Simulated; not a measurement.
# Li4F4, PBE: a self-consistent calculation at fixed positions

Program: an electronic-structure code (development build), plane waves with its own PAW datasets. The cell is strained, with displaced atoms. It was generated, and needn't be a real material.

## Input

Lengths are in Å, energies in eV and positions fractional. Keys for the starting density, mixing and convergence are left out.

```yaml
crystal:
  lattice:
    - [-4.093351, -0.032314, 0.114825]
    - [-0.114825, -0.00987, 3.976088]
    - [2.021578, 4.057465, 1.920762]
  atoms:
    - { symbol: Li, position: [0.973133, 0.045538, 0.975777] }
    - { symbol: Li, position: [0.50393, 0.529465, 0.011324] }
    - { symbol: Li, position: [0.7463, 0.748726, 0.506145] }
    - { symbol: Li, position: [0.277909, 0.23676, 0.497188] }
    - { symbol: F, position: [0.745636, 0.229014, 0.514326] }
    - { symbol: F, position: [0.265261, 0.733332, 0.532135] }
    - { symbol: F, position: [0.980269, 0.485109, 0.978847] }
    - { symbol: F, position: [0.542961, 0.965569, 0.987032] }
kpoints:
  mp_grid: { grid: [5, 5, 5], shift: [0.0, 0.5, 0.0] }
magnetization:
  spin_polarized: false
scf:
  occupations: { method: fermi_dirac }
  lower_state_search: "off"
hamiltonian:
  pseudopotentials: { kind: paw }
  xc: pbe
basis:
  ecutwfc: 420
```

## Result

- Free energy: -4064.1316 eV per cell, -508.0164 eV per atom (its zero depends on the PAW datasets)
- Energy extrapolated to zero smearing: -4064.1316 eV per cell
- Valence electrons: 40
- k-points at the start of the run: 63
- Spin: not polarised

Electrons near each atom are the smooth valence density's integral over a sphere (radii in Å: Li 1.40, F 0.96). The spheres may overlap, only waves up to 11 Å⁻¹ are summed, and the values aren't ionic charges.

| Atom | Electrons |
|---|---|
| Li 1 | 4.24 |
| Li 2 | 4.12 |
| Li 3 | 3.68 |
| Li 4 | 3.69 |
| F 5 | 6.77 |
| F 6 | 6.75 |
| F 7 | 6.77 |
| F 8 | 6.78 |

Long-wave Fourier components of the smooth valence density, as its integral over the cell times exp(-iG·r), in electrons:

| h k l | d, Å | Re | Im |
|---|---|---|---|
| 0 0 1 | 4.046 | 0.06 | 3.40 |
| 1 0 -1 | 3.672 | 0.96 | 1.98 |
| 1 0 0 | 3.626 | -1.02 | 2.83 |
| 0 1 0 | 3.571 | 0.16 | 0.56 |
| 0 1 1 | 3.559 | -1.17 | 0.66 |
| 1 1 0 | 2.933 | 0.02 | -0.47 |
| 1 -1 -1 | 2.771 | 0.80 | 4.73 |
| 1 1 -1 | 2.391 | -12.2 | -2.71 |
| 1 1 1 | 2.359 | -11.9 | -1.73 |
| 1 -1 -2 | 2.294 | -10.9 | 3.02 |
| 1 -1 0 | 2.278 | -11.4 | 4.00 |
| 1 0 -2 | 2.268 | 0.29 | 1.00 |
| 0 1 -1 | 2.236 | 0.15 | 0.38 |
| 1 0 1 | 2.235 | 1.14 | 2.45 |

This state isn't known to be the ground state.
